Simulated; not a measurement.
# Sc4Ni4Sn2, a composed functional: a self-consistent calculation at fixed positions

Program: an electronic-structure code (development build), plane waves with its own PAW datasets. The cell is a crystal's, with a point defect. It was generated, and needn't be a real material.

## Input

Lengths are in Å, energies in eV and positions fractional. Keys for the starting density, mixing and convergence are left out.

```yaml
crystal:
  lattice:
    - [7.122848, 0.0335, -0.008859]
    - [0.0335, 7.224574, -0.000141]
    - [-0.004222, -6.7e-05, 3.446803]
  atoms:
    - { symbol: Sc, position: [0.162017, 0.660642, 0.497833] }
    - { symbol: Sc, position: [0.334639, 0.166797, 0.482226] }
    - { symbol: Sc, position: [0.836568, 0.326322, 0.498185] }
    - { symbol: Sc, position: [0.66653, 0.838343, 0.497176] }
    - { symbol: Ni, position: [0.001275, 0.000596, 0.009208] }
    - { symbol: Sn, position: [0.494673, 0.499349, 0.0079] }
    - { symbol: Ni, position: [0.376074, 0.868486, 0.009552] }
    - { symbol: Sn, position: [0.120666, 0.379959, 0.005359] }
    - { symbol: Ni, position: [0.626087, 0.116374, 0.001741] }
    - { symbol: Ni, position: [0.879149, 0.618642, 0.99763] }
kpoints:
  mp_grid: { grid: [3, 3, 5], shift: [0.5, 0.5, 0.5] }
magnetization:
  spin_polarized: false
scf:
  occupations: { method: gaussian, width: 0.1223 }
  lower_state_search: "off"
hamiltonian:
  pseudopotentials: { kind: paw }
  xc: { exchange: { pbe: 0.39, b88: 0.61 }, correlation: lyp }
basis:
  ecutwfc: 420
```

## Result

- Free energy: -44008.0765 eV per cell, -4400.8076 eV per atom (its zero depends on the PAW datasets)
- Energy extrapolated to zero smearing: -44008.0550 eV per cell
- Valence electrons: 144
- k-points at the start of the run: 23
- Spin: not polarised

Electrons near each atom are the smooth valence density's integral over a sphere (radii in Å: Sc 1.40, Ni 1.38, Sn 1.40). The spheres may overlap, only waves up to 11 Å⁻¹ are summed, and the values aren't ionic charges.

| Atom | Electrons |
|---|---|
| Sc 1 | 9.78 |
| Sc 2 | 9.69 |
| Sc 3 | 9.72 |
| Sc 4 | 9.60 |
| Ni 5 | 17.22 |
| Sn 6 | 12.36 |
| Ni 7 | 17.63 |
| Sn 8 | 12.86 |
| Ni 9 | 17.65 |
| Ni 10 | 17.73 |

Long-wave Fourier components of the smooth valence density, as its integral over the cell times exp(-iG·r), in electrons:

| h k l | d, Å | Re | Im |
|---|---|---|---|
| 0 1 0 | 7.224 | 7.50 | 3.47 |
| 1 0 0 | 7.123 | 2.28 | 2.81 |
| 1 1 0 | 5.096 | -9.42 | 0.81 |
| 1 -1 0 | 5.048 | -15.7 | -2.14 |
| 0 2 0 | 3.612 | 12.2 | -5.65 |
| 2 0 0 | 3.561 | 11.6 | 5.72 |
| 0 0 1 | 3.447 | 48.2 | -3.54 |
| 1 2 0 | 3.234 | 21.5 | -3.18 |
| 1 -2 0 | 3.209 | -9.37 | 6.05 |
| 2 1 0 | 3.206 | -10.7 | -4.84 |
| 2 -1 0 | 3.183 | 19.1 | -6.00 |
| 0 1 -1 | 3.111 | 9.05 | 6.21 |
| 0 1 1 | 3.111 | 8.34 | 3.50 |
| 1 0 -1 | 3.106 | 3.12 | 2.87 |

This state isn't known to be the ground state.
